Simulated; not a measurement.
# Tl3GeS3, r2SCAN: a self-consistent calculation at fixed positions

Program: an electronic-structure code (development build), plane waves with its own PAW datasets. The cell is a known structure type with other elements put in, then strained and with its atoms displaced. It was generated, and needn't be a real material.

## Input

Lengths are in Å, energies in eV and positions fractional. Keys for the starting density, mixing and convergence are left out.

```yaml
crystal:
  lattice:
    - [6.004716, -0.007526, -0.019348]
    - [-1.649261, 5.775074, 0.026962]
    - [-1.656539, -2.150703, 5.311407]
  atoms:
    - { symbol: Tl, position: [0.985315, 0.98552, 0.605857] }
    - { symbol: Tl, position: [0.596921, 0.983621, 0.981753] }
    - { symbol: Tl, position: [0.995062, 0.624789, 0.005173] }
    - { symbol: Ge, position: [0.448966, 0.453856, 0.450828] }
    - { symbol: S, position: [0.426129, 0.443284, 0.068726] }
    - { symbol: S, position: [0.051643, 0.435002, 0.420022] }
    - { symbol: S, position: [0.42514, 0.060995, 0.424948] }
kpoints:
  mp_grid: { grid: [4, 4, 4], shift: [0.0, 0.5, 0.0] }
magnetization:
  spin_polarized: false
scf:
  occupations: { method: fermi_dirac, width: 0.0782 }
  lower_state_search: "off"
hamiltonian:
  pseudopotentials: { kind: paw }
  xc: r2scan
basis:
  ecutwfc: 500
```

## Result

- Free energy: -41398.3698 eV per cell, -5914.0528 eV per atom (its zero depends on the PAW datasets)
- Energy extrapolated to zero smearing: -41398.3428 eV per cell
- Valence electrons: 71
- k-points at the start of the run: 32
- Spin: not polarised

Electrons near each atom are the smooth valence density's integral over a sphere (radii in Å: Tl 1.40, Ge 1.40, S 1.32). The spheres may overlap, only waves up to 11 Å⁻¹ are summed, and the values aren't ionic charges.

| Atom | Electrons |
|---|---|
| Tl 1 | 11.16 |
| Tl 2 | 11.17 |
| Tl 3 | 11.18 |
| Ge 4 | 13.03 |
| S 5 | 5.30 |
| S 6 | 5.25 |
| S 7 | 5.27 |

Long-wave Fourier components of the smooth valence density, as its integral over the cell times exp(-iG·r), in electrons:

| h k l | d, Å | Re | Im |
|---|---|---|---|
| 0 1 0 | 5.358 | -2.73 | 0.60 |
| 1 0 0 | 5.335 | -3.28 | -2.33 |
| 0 0 1 | 5.314 | -3.11 | -2.78 |
| 1 -1 0 | 4.796 | 5.57 | -0.27 |
| 1 0 -1 | 4.788 | 5.72 | 0.31 |
| 0 1 -1 | 4.763 | 5.62 | -0.57 |
| 1 -1 -1 | 3.578 | -20.1 | -2.48 |
| 1 1 -1 | 3.562 | -20.7 | 1.48 |
| 1 -1 1 | 3.543 | -21.2 | 1.76 |
| 0 1 1 | 3.220 | -0.10 | 18.9 |
| 1 1 0 | 3.220 | -0.48 | 17.4 |
| 1 0 1 | 3.203 | -1.55 | 15.1 |
| 1 -2 0 | 2.869 | -9.33 | 9.25 |
| 2 0 -1 | 2.862 | -7.69 | -10.3 |

This state isn't known to be the ground state.
